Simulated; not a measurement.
# Hg2Er2, PBE: a self-consistent calculation at fixed positions

Program: an electronic-structure code (development build), plane waves with its own PAW datasets. The cell is strained, with displaced atoms. It was generated, and needn't be a real material.

## Input

Lengths are in Å, energies in eV and positions fractional. Keys for the starting density, mixing and convergence are left out.

```yaml
crystal:
  lattice:
    - [7.29684, -0.033892, 0.02045]
    - [-0.016946, 3.566875, -0.025356]
    - [0.010225, -0.025356, 3.942439]
  atoms:
    - { symbol: Hg, position: [0.238043, 0.52302, 0.462025] }
    - { symbol: Hg, position: [0.738765, 0.580478, 0.594857] }
    - { symbol: Er, position: [0.00166, 0.991876, 0.038924] }
    - { symbol: Er, position: [0.487554, 0.10383, 0.971506] }
kpoints:
  mp_grid: { grid: [3, 5, 5], shift: [0.0, 0.5, 0.0] }
magnetization:
  spin_polarized: true
scf:
  occupations: { method: fermi_dirac }
hamiltonian:
  pseudopotentials: { kind: paw }
  xc: pbe
basis:
  ecutwfc: 420
```

## Result

- Free energy: -51803.2615 eV per cell, -12950.8154 eV per atom (its zero depends on the PAW datasets)
- Energy extrapolated to zero smearing: -51803.1015 eV per cell
- Valence electrons: 84
- k-points at the start of the run: 38
- Spin: collinear
- Total spin moment of the cell: about 4.9 μB

Electrons near each atom are the smooth valence density's integral over a sphere (radii in Å: Hg 1.40, Er 1.40). The spheres may overlap, only waves up to 11 Å⁻¹ are summed, and the values aren't ionic charges. The spin moments are the program's own, from other spheres that don't overlap.

| Atom | Electrons | Spin moment, μB |
|---|---|---|
| Hg 1 | 18.71 | 0.00 |
| Hg 2 | 18.69 | 0.00 |
| Er 3 | 19.93 | 2.46 |
| Er 4 | 19.93 | 2.46 |

Long-wave Fourier components of the smooth valence density, as the integral over the cell of the density times exp(-iG·r), in electrons:

| h k l | d, Å | Re | Im |
|---|---|---|---|
| 1 0 0 | 7.296 | 0.14 | -1.78 |
| 0 0 1 | 3.942 | 5.72 | 3.83 |
| 2 0 0 | 3.648 | 3.64 | -2.02 |
| 0 1 0 | 3.567 | 2.15 | 0.05 |
| 1 0 1 | 3.476 | -11.3 | -6.81 |
| 1 0 -1 | 3.461 | 10.6 | 8.05 |
| 1 -1 0 | 3.216 | 8.17 | -9.19 |
| 1 1 0 | 3.192 | -2.24 | 9.98 |
| 2 0 1 | 2.685 | 46.1 | 0.22 |
| 2 0 -1 | 2.671 | 45.8 | 9.19 |
| 0 1 -1 | 2.663 | 43.2 | -9.12 |
| 0 1 1 | 2.627 | 40.6 | -17.3 |
| 2 -1 0 | 2.562 | 40.6 | 18.0 |
| 2 1 0 | 2.538 | 44.7 | -9.44 |

This state isn't known to be the ground state. An open f shell has many self-consistent states, and a run often ends in a higher one.
